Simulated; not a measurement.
# Nb2MnBa3O9, a composed functional: a self-consistent calculation at fixed positions

Program: an electronic-structure code (development build), plane waves with its own PAW datasets. The cell is strained, with displaced atoms. It was generated, and needn't be a real material.

## Input

Lengths are in Å, energies in eV and positions fractional. Keys for the starting density, mixing and convergence are left out.

```yaml
crystal:
  lattice:
    - [3.197552, 5.332602, 0.01358]
    - [-2.778139, 5.090459, 0.172609]
    - [-0.19545, 0.132116, 7.309169]
  atoms:
    - { symbol: Nb, position: [0.359864, 0.318424, 0.167344] }
    - { symbol: Nb, position: [0.676882, 0.657027, 0.820242] }
    - { symbol: Mn, position: [0.99976, 0.995703, 0.493467] }
    - { symbol: Ba, position: [0.98816, 0.991727, 0.995032] }
    - { symbol: Ba, position: [0.357094, 0.323877, 0.668144] }
    - { symbol: Ba, position: [0.673052, 0.677441, 0.326802] }
    - { symbol: O, position: [0.504105, 0.499336, 0.014756] }
    - { symbol: O, position: [0.003516, 0.492472, 0.989474] }
    - { symbol: O, position: [0.504337, 0.979268, 0.004144] }
    - { symbol: O, position: [0.188146, 0.146026, 0.327181] }
    - { symbol: O, position: [0.670568, 0.157429, 0.312902] }
    - { symbol: O, position: [0.171554, 0.674377, 0.320046] }
    - { symbol: O, position: [0.346282, 0.841272, 0.685342] }
    - { symbol: O, position: [0.8305, 0.8295, 0.694178] }
    - { symbol: O, position: [0.844523, 0.343454, 0.666332] }
kpoints:
  mp_grid: { grid: [4, 4, 3], shift: [0.5, 0.0, 0.5] }
magnetization:
  spin_polarized: false
scf:
  occupations: { method: fermi_dirac }
  lower_state_search: "off"
hamiltonian:
  pseudopotentials: { kind: paw }
  xc: { exchange: { rpbe: 0.47, pbe: 0.53 }, correlation: lyp }
basis:
  ecutwfc: 420
```

## Result

- Free energy: -35993.8906 eV per cell, -2399.5927 eV per atom (its zero depends on the PAW datasets)
- Energy extrapolated to zero smearing: -35993.7784 eV per cell
- Valence electrons: 125
- k-points at the start of the run: 24
- Spin: not polarised

Electrons near each atom are the smooth valence density's integral over a sphere (radii in Å: Nb 1.40, Mn 1.40, Ba 1.40, O 0.95). The spheres may overlap, only waves up to 11 Å⁻¹ are summed, and the values aren't ionic charges.

| Atom | Electrons |
|---|---|
| Nb 1 | 11.52 |
| Nb 2 | 11.74 |
| Mn 3 | 14.20 |
| Ba 4 | 7.38 |
| Ba 5 | 7.35 |
| Ba 6 | 7.37 |
| O 7 | 5.72 |
| O 8 | 5.66 |
| O 9 | 5.69 |
| O 10 | 5.61 |
| O 11 | 5.69 |
| O 12 | 5.61 |
| O 13 | 5.65 |
| O 14 | 5.71 |
| O 15 | 5.66 |

Long-wave Fourier components of the smooth valence density, as its integral over the cell times exp(-iG·r), in electrons:

| h k l | d, Å | Re | Im |
|---|---|---|---|
| 0 0 1 | 7.297 | -0.34 | -0.33 |
| 1 0 0 | 5.360 | 0.78 | 2.32 |
| 1 1 0 | 5.196 | 2.14 | 0.42 |
| 0 1 0 | 4.992 | 4.99 | 1.25 |
| 1 0 -1 | 4.382 | -2.13 | -0.91 |
| 1 1 1 | 4.313 | -0.62 | -1.34 |
| 1 0 1 | 4.260 | -29.0 | 2.61 |
| 0 1 1 | 4.252 | -28.6 | -2.21 |
| 1 1 -1 | 4.156 | -29.0 | 3.73 |
| 0 1 -1 | 4.000 | -2.52 | 2.48 |
| 0 0 2 | 3.649 | -2.55 | 0.21 |
| 2 1 0 | 3.107 | 20.9 | -2.07 |
| 1 0 -2 | 3.059 | 20.8 | -5.90 |
| 1 1 2 | 3.043 | 20.7 | -0.54 |

This state isn't known to be the ground state.
